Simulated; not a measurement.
# CoO3Ca2, HSE06: a self-consistent calculation at fixed positions

Program: an electronic-structure code (development build), plane waves with its own PAW datasets. The cell is strained, with displaced atoms. It was generated, and needn't be a real material.

## Input

Lengths are in Å, energies in eV and positions fractional. Keys for the starting density, mixing and convergence are left out.

```yaml
crystal:
  lattice:
    - [2.418708, 2.271831, 0.031207]
    - [2.475377, -2.331927, -0.015288]
    - [1.519134, -0.128582, -10.776923]
  atoms:
    - { symbol: Co, position: [0.681668, 0.741635, 0.505803] }
    - { symbol: O, position: [0.171387, 0.160974, 0.521133] }
    - { symbol: O, position: [0.875752, 0.862959, 0.313223] }
    - { symbol: Ca, position: [0.367872, 0.376249, 0.261218] }
    - { symbol: Ca, position: [0.192359, 0.203782, 0.720682] }
    - { symbol: O, position: [0.749054, 0.705962, 0.673803] }
kpoints:
  mp_grid: { grid: [4, 4, 1], shift: [0, 0, 0] }
magnetization:
  spin_polarized: false
scf:
  occupations: { method: fermi_dirac, width: 0.043 }
hamiltonian:
  pseudopotentials: { kind: paw }
  xc: hse06
basis:
  ecutwfc: 420
```

## Result

The hybrid ran on the mesh above. Its free energy and density were then corrected to a 5×5×2 mesh, by adding the change that a PBE run showed between the two meshes.

- Free energy: -10462.8475 eV per cell, -1743.8079 eV per atom (its zero depends on the PAW datasets)
- Valence electrons: 55
- k-points at the start of the run: 10
- Spin: not polarised

Electrons near each atom are the smooth valence density's integral over a sphere (radii in Å: Co 1.39, O 0.95, Ca 1.40). The spheres may overlap, only waves up to 11 Å⁻¹ are summed, and the values aren't ionic charges.

| Atom | Electrons |
|---|---|
| Co 1 | 16.39 |
| O 2 | 5.55 |
| O 3 | 5.64 |
| Ca 4 | 8.43 |
| Ca 5 | 8.62 |
| O 6 | 5.72 |

Long-wave Fourier components of the smooth valence density, as its integral over the cell times exp(-iG·r), in electrons:

| h k l | d, Å | Re | Im |
|---|---|---|---|
| 0 0 1 | 10.780 | -29.8 | 1.05 |
| 0 0 2 | 5.390 | -1.97 | -4.91 |
| 0 0 3 | 3.593 | -3.18 | 5.43 |
| 0 1 0 | 3.374 | 1.19 | 7.29 |
| 0 1 1 | 3.326 | -1.66 | -8.97 |
| 1 0 0 | 3.302 | -1.64 | 5.79 |
| 1 0 1 | 3.229 | 1.85 | -6.73 |
| 0 1 -1 | 3.124 | -3.16 | -12.9 |
| 1 0 -1 | 3.091 | 1.64 | -12.3 |
| 0 1 2 | 3.012 | 2.40 | 14.0 |
| 1 0 2 | 2.919 | -3.54 | 12.2 |
| 0 1 -2 | 2.729 | 2.83 | 10.6 |
| 1 0 -2 | 2.723 | -3.35 | 10.0 |
| 0 0 4 | 2.695 | 22.7 | -1.95 |

This state isn't known to be the ground state.
